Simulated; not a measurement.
# W2Cu2O8, r2SCAN: a self-consistent calculation at fixed positions

Program: an electronic-structure code (development build), plane waves with its own PAW datasets. The cell is disordered. It was generated, and needn't be a real material.

## Input

Lengths are in Å, energies in eV and positions fractional. Keys for the starting density, mixing and convergence are left out.

```yaml
crystal:
  lattice:
    - [5.360263, 0.757702, -0.519662]
    - [0.022644, 5.075687, 0.639871]
    - [0.435335, -0.18275, 4.916081]
  atoms:
    - { symbol: W, position: [0.481954, 0.261423, 0.283892] }
    - { symbol: W, position: [0.918206, 0.48083, 0.870028] }
    - { symbol: Cu, position: [0.514666, 0.736675, 0.526164] }
    - { symbol: Cu, position: [0.98772, 0.985225, 0.19771] }
    - { symbol: O, position: [0.189921, 0.81352, 0.787666] }
    - { symbol: O, position: [0.28152, 0.102796, 0.904836] }
    - { symbol: O, position: [0.613264, 0.181669, 0.828707] }
    - { symbol: O, position: [0.14586, 0.117799, 0.57265] }
    - { symbol: O, position: [0.798936, 0.000308, 0.596879] }
    - { symbol: O, position: [0.567587, 0.853149, 0.943745] }
    - { symbol: O, position: [0.326245, 0.712546, 0.119118] }
    - { symbol: O, position: [0.342123, 0.401273, 0.72122] }
kpoints:
  mp_grid: { grid: [4, 4, 4], shift: [0.5, 0.0, 0.5] }
magnetization:
  spin_polarized: false
scf:
  occupations: { method: fermi_dirac }
  lower_state_search: "off"
hamiltonian:
  pseudopotentials: { kind: paw }
  xc: r2scan
basis:
  ecutwfc: 500
```

## Result

- Free energy: -38566.7206 eV per cell, -3213.8934 eV per atom (its zero depends on the PAW datasets)
- Energy extrapolated to zero smearing: -38566.5725 eV per cell
- Valence electrons: 114
- k-points at the start of the run: 32
- Spin: not polarised

Electrons near each atom are the smooth valence density's integral over a sphere (radii in Å: W 1.40, Cu 1.40, O 0.95). The spheres may overlap, only waves up to 11 Å⁻¹ are summed, and the values aren't ionic charges.

| Atom | Electrons |
|---|---|
| W 1 | 11.80 |
| W 2 | 11.72 |
| Cu 3 | 18.43 |
| Cu 4 | 18.26 |
| O 5 | 5.47 |
| O 6 | 5.51 |
| O 7 | 5.49 |
| O 8 | 5.46 |
| O 9 | 5.45 |
| O 10 | 5.45 |
| O 11 | 5.47 |
| O 12 | 5.51 |

Long-wave Fourier components of the smooth valence density, as its integral over the cell times exp(-iG·r), in electrons:

| h k l | d, Å | Re | Im |
|---|---|---|---|
| 1 0 0 | 5.390 | -9.90 | -5.84 |
| 0 1 0 | 5.051 | 19.5 | 6.19 |
| 0 0 1 | 4.918 | 0.55 | 5.60 |
| 1 1 0 | 3.956 | 12.0 | -7.15 |
| 0 1 1 | 3.695 | -1.33 | -19.6 |
| 1 0 -1 | 3.679 | 15.8 | 3.66 |
| 1 0 1 | 3.588 | 16.7 | -8.19 |
| 1 -1 0 | 3.464 | 12.3 | 7.30 |
| 0 1 -1 | 3.374 | 2.27 | 5.47 |
| 1 1 1 | 3.165 | 6.94 | -11.1 |
| 1 1 -1 | 3.006 | -9.45 | 25.1 |
| 1 -1 -1 | 2.943 | -8.65 | -0.06 |
| 1 -1 1 | 2.733 | -15.1 | -30.8 |
| 2 0 0 | 2.695 | 25.0 | 3.71 |

This state isn't known to be the ground state.
